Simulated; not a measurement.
# MnInNi2, PBE: a self-consistent calculation at fixed positions

Program: an electronic-structure code (development build), plane waves with its own PAW datasets. The cell is strained, with displaced atoms. It was generated, and needn't be a real material.

## Input

Lengths are in Å, energies in eV and positions fractional. Keys for the starting density, mixing and convergence are left out.

```yaml
crystal:
  lattice:
    - [0.024552, 3.101734, 3.110974]
    - [3.065409, 0.048577, 3.086949]
    - [3.111207, 3.123505, 0.00278]
  atoms:
    - { symbol: Mn, position: [0.502467, 0.477674, 0.510341] }
    - { symbol: In, position: [0.996204, 0.00711, 0.020203] }
    - { symbol: Ni, position: [0.243495, 0.257987, 0.238713] }
    - { symbol: Ni, position: [0.775971, 0.663964, 0.749065] }
kpoints:
  mp_grid: { grid: [5, 5, 5], shift: [0.5, 0.0, 0.5] }
magnetization:
  spin_polarized: false
scf:
  occupations: { method: fermi_dirac }
  lower_state_search: "off"
hamiltonian:
  pseudopotentials: { kind: paw }
  xc: pbe
basis:
  ecutwfc: 420
```

## Result

- Free energy: -21174.5542 eV per cell, -5293.6386 eV per atom (its zero depends on the PAW datasets)
- Energy extrapolated to zero smearing: -21174.3891 eV per cell
- Valence electrons: 64
- k-points at the start of the run: 63
- Spin: not polarised

Electrons near each atom are the smooth valence density's integral over a sphere (radii in Å: Mn 1.40, In 1.40, Ni 1.38). The spheres may overlap, only waves up to 11 Å⁻¹ are summed, and the values aren't ionic charges.

| Atom | Electrons |
|---|---|
| Mn 1 | 14.28 |
| In 2 | 11.71 |
| Ni 3 | 17.60 |
| Ni 4 | 17.69 |

Long-wave Fourier components of the smooth valence density, as its integral over the cell times exp(-iG·r), in electrons:

| h k l | d, Å | Re | Im |
|---|---|---|---|
| 1 1 1 | 3.594 | 1.77 | -0.93 |
| 0 0 1 | 3.590 | -1.84 | -0.32 |
| 1 0 0 | 3.556 | 0.23 | 0.20 |
| 0 1 0 | 3.519 | -10.9 | -4.05 |
| 1 1 0 | 3.097 | -8.41 | -3.83 |
| 1 0 1 | 3.088 | -9.13 | -1.02 |
| 0 1 1 | 3.075 | -7.43 | -8.02 |
| 1 1 2 | 2.204 | 35.0 | 4.28 |
| 2 1 1 | 2.196 | 35.7 | 3.31 |
| 1 0 -1 | 2.190 | 35.7 | -1.03 |
| 0 1 -1 | 2.177 | 33.9 | 6.43 |
| 1 2 1 | 2.175 | 31.0 | 9.64 |
| 1 -1 0 | 2.154 | 32.6 | -7.06 |
| 2 1 2 | 1.877 | -3.29 | -1.01 |

This state isn't known to be the ground state.
